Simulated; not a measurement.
# O2, B3LYP5: a self-consistent calculation at fixed positions

Program: an electronic-structure code (development build), plane waves with its own PAW datasets. The system is an isolated atom, molecule or cluster in a periodic box.

## Input

Lengths are in Å, energies in eV and positions fractional. Keys for the starting density, mixing and convergence are left out.

```yaml
crystal:
  lattice:
    - [11.474232, 0.0, 0.0]
    - [0.0, 11.474232, 0.0]
    - [0.0, 0.0, 11.474232]
  atoms:
    - { symbol: O, position: [0.5, 0.5, 0.443017398], spin: 1.5 }
    - { symbol: O, position: [0.5, 0.5, 0.556982602], spin: 1.5 }
kpoints:
  mp_grid: { grid: [1, 1, 1], shift: [0, 0, 0] }
magnetization:
  spin_polarized: true
scf:
  occupations: { method: fermi_dirac, width: 0.0213 }
hamiltonian:
  pseudopotentials: { kind: paw }
  xc: b3lyp5
basis:
  ecutwfc: 420
total_charge: -1
```

## Result

- Free energy: -1134.1580 eV per cell, -567.0790 eV per atom (its zero depends on the PAW datasets)
- Energy extrapolated to zero smearing: -1134.1580 eV per cell
- Valence electrons: 13
- k-points at the start of the run: 1
- Spin: collinear
- Total spin moment of the cell: about 1.0 μB

Electrons near each atom are the smooth valence density's integral over a sphere (radii in Å: O 0.95). The spheres may overlap, only waves up to 11 Å⁻¹ are summed, and the values aren't ionic charges. The spin moments are the program's own, from other spheres that don't overlap.

| Atom | Electrons | Spin moment, μB |
|---|---|---|
| O 1 | 5.76 | 0.37 |
| O 2 | 5.76 | 0.37 |

Long-wave Fourier components of the smooth valence density, as its integral over the cell times exp(-iG·r), in electrons:

| h k l | d, Å | Re | Im |
|---|---|---|---|
| 0 0 1 | 11.474 | -11.6 | 0.00 |
| 0 1 0 | 11.474 | -12.4 | 0.00 |
| 1 0 0 | 11.474 | -12.4 | 0.00 |
| 0 1 1 | 8.114 | 11.3 | 0.00 |
| 0 1 -1 | 8.114 | 11.3 | 0.00 |
| 1 0 1 | 8.114 | 11.3 | 0.00 |
| 1 0 -1 | 8.114 | 11.3 | 0.00 |
| 1 1 0 | 8.114 | 12.0 | 0.00 |
| 1 -1 0 | 8.114 | 12.1 | 0.00 |
| 1 1 1 | 6.625 | -10.9 | 0.00 |
| 1 1 -1 | 6.625 | -10.9 | 0.00 |
| 1 -1 1 | 6.625 | -11.0 | 0.00 |
| 1 -1 -1 | 6.625 | -11.0 | 0.00 |
| 0 0 2 | 5.737 | 8.46 | 0.00 |

This state isn't known to be the ground state.
